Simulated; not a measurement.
# LiCs2F6Ga, r2SCAN: a self-consistent calculation at fixed positions

Program: an electronic-structure code (development build), plane waves with its own PAW datasets. The cell is a slab in vacuum. It was generated, and needn't be a real material.

## Input

Lengths are in Å, energies in eV and positions fractional. Keys for the starting density, mixing and convergence are left out.

```yaml
crystal:
  lattice:
    - [5.132537, 0.0, 0.0]
    - [0.038134, 6.311079, 0.0]
    - [0.0, 0.0, 12.718502]
  atoms:
    - { symbol: Li, position: [0.499192, 0.267299, 0.225235] }
    - { symbol: Cs, position: [0.270067, 0.731348, 0.359098] }
    - { symbol: Cs, position: [0.681084, 0.763426, 0.063842] }
    - { symbol: F, position: [0.790436, 0.432663, 0.287666] }
    - { symbol: F, position: [0.774488, 0.041492, 0.276374] }
    - { symbol: F, position: [0.770242, 0.245124, 0.085957] }
    - { symbol: F, position: [0.249766, 0.445671, 0.155261] }
    - { symbol: F, position: [0.248539, 0.039796, 0.157831] }
    - { symbol: F, position: [0.216491, 0.241687, 0.326547] }
    - { symbol: Ga, position: [0.034985, 0.240513, 0.218741] }
kpoints:
  mp_grid: { grid: [4, 3, 1], shift: [0.5, 0.0, 0.0] }
magnetization:
  spin_polarized: false
scf:
  occupations: { method: methfessel_paxton, width: 0.1637 }
  lower_state_search: "off"
hamiltonian:
  pseudopotentials: { kind: paw }
  xc: r2scan
basis:
  ecutwfc: 500
```

## Result

- Free energy: -20237.0218 eV per cell, -2023.7022 eV per atom (its zero depends on the PAW datasets)
- Energy extrapolated to zero smearing: -20237.0218 eV per cell
- Valence electrons: 76
- k-points at the start of the run: 6
- Spin: not polarised

Electrons near each atom are the smooth valence density's integral over a sphere (radii in Å: Li 1.40, Cs 1.40, F 0.96, Ga 1.40). The spheres may overlap, only waves up to 11 Å⁻¹ are summed, and the values aren't ionic charges.

| Atom | Electrons |
|---|---|
| Li 1 | 3.56 |
| Cs 2 | 6.67 |
| Cs 3 | 6.67 |
| F 4 | 6.74 |
| F 5 | 6.73 |
| F 6 | 6.69 |
| F 7 | 6.76 |
| F 8 | 6.76 |
| F 9 | 6.88 |
| Ga 10 | 13.73 |

Long-wave Fourier components of the smooth valence density, as its integral over the cell times exp(-iG·r), in electrons:

| h k l | d, Å | Re | Im |
|---|---|---|---|
| 0 0 1 | 12.719 | 13.1 | -60.0 |
| 0 0 2 | 6.359 | -28.0 | -11.1 |
| 0 1 0 | 6.311 | 1.32 | -22.9 |
| 0 1 1 | 5.653 | -21.6 | -5.82 |
| 0 1 -1 | 5.653 | 24.4 | -3.57 |
| 1 0 0 | 5.132 | 10.1 | -2.91 |
| 1 0 1 | 4.760 | -5.64 | -4.37 |
| 1 0 -1 | 4.760 | 4.72 | 17.2 |
| 0 1 2 | 4.479 | -9.06 | 18.4 |
| 0 1 -2 | 4.479 | 7.18 | 21.9 |
| 0 0 3 | 4.239 | 0.40 | 5.73 |
| 1 0 2 | 3.994 | -10.1 | 4.99 |
| 1 0 -2 | 3.994 | -11.9 | 6.84 |
| 1 1 0 | 3.994 | -0.89 | -12.3 |

This state isn't known to be the ground state.
